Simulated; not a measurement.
# Ru4Nd2, r2SCAN +U with spin-orbit coupling: a self-consistent calculation at fixed positions

Program: an electronic-structure code (development build), plane waves with its own PAW datasets. The cell is a known structure type with other elements put in, then strained and with its atoms displaced. It was generated, and needn't be a real material.

## Input

Lengths are in Å, energies in eV and positions fractional. Keys for the starting density, mixing and convergence are left out.

```yaml
crystal:
  lattice:
    - [0.005758, 3.92743, 3.918007]
    - [3.919812, 0.008072, 3.915693]
    - [3.947269, 3.952573, -0.019385]
  atoms:
    - { symbol: Ru, position: [0.590654, 0.666729, 0.65115] }
    - { symbol: Ru, position: [0.132694, 0.645023, 0.628403] }
    - { symbol: Ru, position: [0.590354, 0.658788, 0.12646] }
    - { symbol: Ru, position: [0.59553, 0.178481, 0.575542] }
    - { symbol: Nd, position: [0.990815, 0.95643, 0.982199] }
    - { symbol: Nd, position: [0.288154, 0.262128, 0.231215] }
kpoints:
  mp_grid: { grid: [4, 4, 4], shift: [0.5, 0.0, 0.0] }
magnetization:
  noncollinear: true
  spin_orbit: true
scf:
  occupations: { method: fermi_dirac, width: 0.0396 }
hamiltonian:
  pseudopotentials: { kind: paw_fr }
  xc: r2scan
  hubbard:
    projectors: all-electron-ortho-atomic
    sites: [{ species: Ru, l: d, u: 2.54, j: 0.7 }]
basis:
  ecutwfc: 500
```

## Result

- Free energy: -38182.8872 eV per cell, -6363.8145 eV per atom (its zero depends on the PAW datasets)
- Energy extrapolated to zero smearing: -38182.8152 eV per cell
- Valence electrons: 92
- k-points at the start of the run: 32
- Spin: spinor wavefunctions, with every site's spin moment under 0.01 μB

Electrons near each atom are the smooth valence density's integral over a sphere (radii in Å: Ru 1.40, Nd 1.40). The spheres may overlap, only waves up to 11 Å⁻¹ are summed, and the values aren't ionic charges.

| Atom | Electrons |
|---|---|
| Ru 1 | 15.13 |
| Ru 2 | 15.12 |
| Ru 3 | 15.14 |
| Ru 4 | 15.11 |
| Nd 5 | 11.60 |
| Nd 6 | 11.58 |

Eigenvalues of the Hubbard occupation matrices (spin and orbital together):

- Ru 1 4d: 0.64 0.64 0.67 0.67 0.73 0.73 0.79 0.79 0.81 0.81
- Ru 2 4d: 0.64 0.64 0.68 0.68 0.72 0.72 0.78 0.78 0.82 0.82
- Ru 3 4d: 0.64 0.64 0.67 0.67 0.73 0.73 0.78 0.78 0.82 0.82
- Ru 4 4d: 0.65 0.65 0.67 0.67 0.72 0.72 0.77 0.77 0.82 0.82

Long-wave Fourier components of the smooth valence density, as its integral over the cell times exp(-iG·r), in electrons:

| h k l | d, Å | Re | Im |
|---|---|---|---|
| 0 0 1 | 4.567 | -7.86 | 7.77 |
| 1 1 1 | 4.537 | -5.78 | -5.81 |
| 1 0 0 | 4.528 | -16.1 | 2.61 |
| 0 1 0 | 4.525 | -6.94 | 13.3 |
| 1 0 1 | 3.936 | 4.60 | 3.69 |
| 0 1 1 | 3.930 | -4.42 | 3.80 |
| 1 1 0 | 3.926 | 3.31 | 5.22 |
| 1 1 2 | 2.793 | 10.2 | 8.27 |
| 0 1 -1 | 2.786 | 13.4 | 5.32 |
| 1 0 -1 | 2.785 | 10.8 | -1.98 |
| 2 1 1 | 2.774 | 9.80 | 7.42 |
| 1 2 1 | 2.770 | 10.3 | 3.21 |
| 1 -1 0 | 2.769 | 10.7 | 0.41 |
| 1 0 2 | 2.382 | 8.55 | 19.5 |

A later search on this cell and these settings reached a state 1030 meV per atom lower, so the state above isn't the ground state. An open f shell has many self-consistent states, and a run often ends in a higher one.
